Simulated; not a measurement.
# Ni8Sn4V4, PBE: a self-consistent calculation at fixed positions

Program: an electronic-structure code (development build), plane waves with its own PAW datasets. The cell is a slab in vacuum. It was generated, and needn't be a real material.

## Input

Lengths are in Å, energies in eV and positions fractional. Keys for the starting density, mixing and convergence are left out.

```yaml
crystal:
  lattice:
    - [4.364129, 0.0, 0.0]
    - [2.152695, -3.832762, 0.0]
    - [0.0, 0.0, 25.371791]
  atoms:
    - { symbol: Ni, position: [0.380778, 0.378585, 0.052565] }
    - { symbol: Ni, position: [0.728224, 0.679825, 0.198648] }
    - { symbol: Ni, position: [0.063683, 0.011435, 0.339132] }
    - { symbol: Ni, position: [0.405628, 0.322985, 0.480023] }
    - { symbol: Ni, position: [0.053344, 0.01741, 0.122867] }
    - { symbol: Ni, position: [0.384722, 0.351664, 0.267485] }
    - { symbol: Ni, position: [0.734803, 0.648197, 0.40833] }
    - { symbol: Ni, position: [0.065497, 0.987613, 0.551674] }
    - { symbol: Sn, position: [0.046247, 0.041385, 0.017154] }
    - { symbol: Sn, position: [0.380732, 0.365652, 0.16151] }
    - { symbol: Sn, position: [0.726394, 0.680395, 0.301316] }
    - { symbol: Sn, position: [0.08152, 0.997264, 0.446098] }
    - { symbol: V, position: [0.711551, 0.710301, 0.089981] }
    - { symbol: V, position: [0.057626, 0.011369, 0.232292] }
    - { symbol: V, position: [0.403055, 0.329245, 0.376042] }
    - { symbol: V, position: [0.73201, 0.662416, 0.518163] }
kpoints:
  mp_grid: { grid: [5, 5, 1], shift: [0.5, 0.5, 0.0] }
magnetization:
  spin_polarized: false
scf:
  occupations: { method: fermi_dirac }
  lower_state_search: "off"
hamiltonian:
  pseudopotentials: { kind: paw }
  xc: pbe
basis:
  ecutwfc: 420
```

## Result

- Free energy: -82461.3534 eV per cell, -5153.8346 eV per atom (its zero depends on the PAW datasets)
- Energy extrapolated to zero smearing: -82460.9984 eV per cell
- Valence electrons: 252
- k-points at the start of the run: 13
- Spin: not polarised

Electrons near each atom are the smooth valence density's integral over a sphere (radii in Å: Ni 1.38, Sn 1.40, V 1.40). The spheres may overlap, only waves up to 11 Å⁻¹ are summed, and the values aren't ionic charges.

| Atom | Electrons |
|---|---|
| Ni 1 | 17.55 |
| Ni 2 | 17.70 |
| Ni 3 | 17.67 |
| Ni 4 | 17.60 |
| Ni 5 | 17.68 |
| Ni 6 | 17.70 |
| Ni 7 | 17.67 |
| Ni 8 | 17.26 |
| Sn 9 | 12.18 |
| Sn 10 | 12.34 |
| Sn 11 | 12.38 |
| Sn 12 | 12.37 |
| V 13 | 11.88 |
| V 14 | 11.94 |
| V 15 | 11.94 |
| V 16 | 11.76 |

Long-wave Fourier components of the smooth valence density, as its integral over the cell times exp(-iG·r), in electrons:

| h k l | d, Å | Re | Im |
|---|---|---|---|
| 0 0 1 | 25.372 | -31.8 | -133 |
| 0 0 2 | 12.686 | 26.2 | -12.4 |
| 0 0 3 | 8.457 | -22.1 | -26.3 |
| 0 0 4 | 6.343 | 16.3 | -20.9 |
| 0 0 5 | 5.074 | -9.88 | -6.18 |
| 0 0 6 | 4.229 | -0.94 | -21.3 |
| 0 1 0 | 3.833 | 9.13 | -4.31 |
| 1 0 0 | 3.805 | 10.4 | -10.2 |
| 0 1 1 | 3.790 | -3.80 | -0.78 |
| 0 1 -1 | 3.790 | -2.65 | -11.5 |
| 1 1 0 | 3.780 | 15.0 | -1.79 |
| 1 0 1 | 3.763 | -2.91 | -2.59 |
| 1 0 -1 | 3.763 | -2.49 | -8.60 |
| 1 1 1 | 3.739 | 3.72 | 10.9 |

This state isn't known to be the ground state.
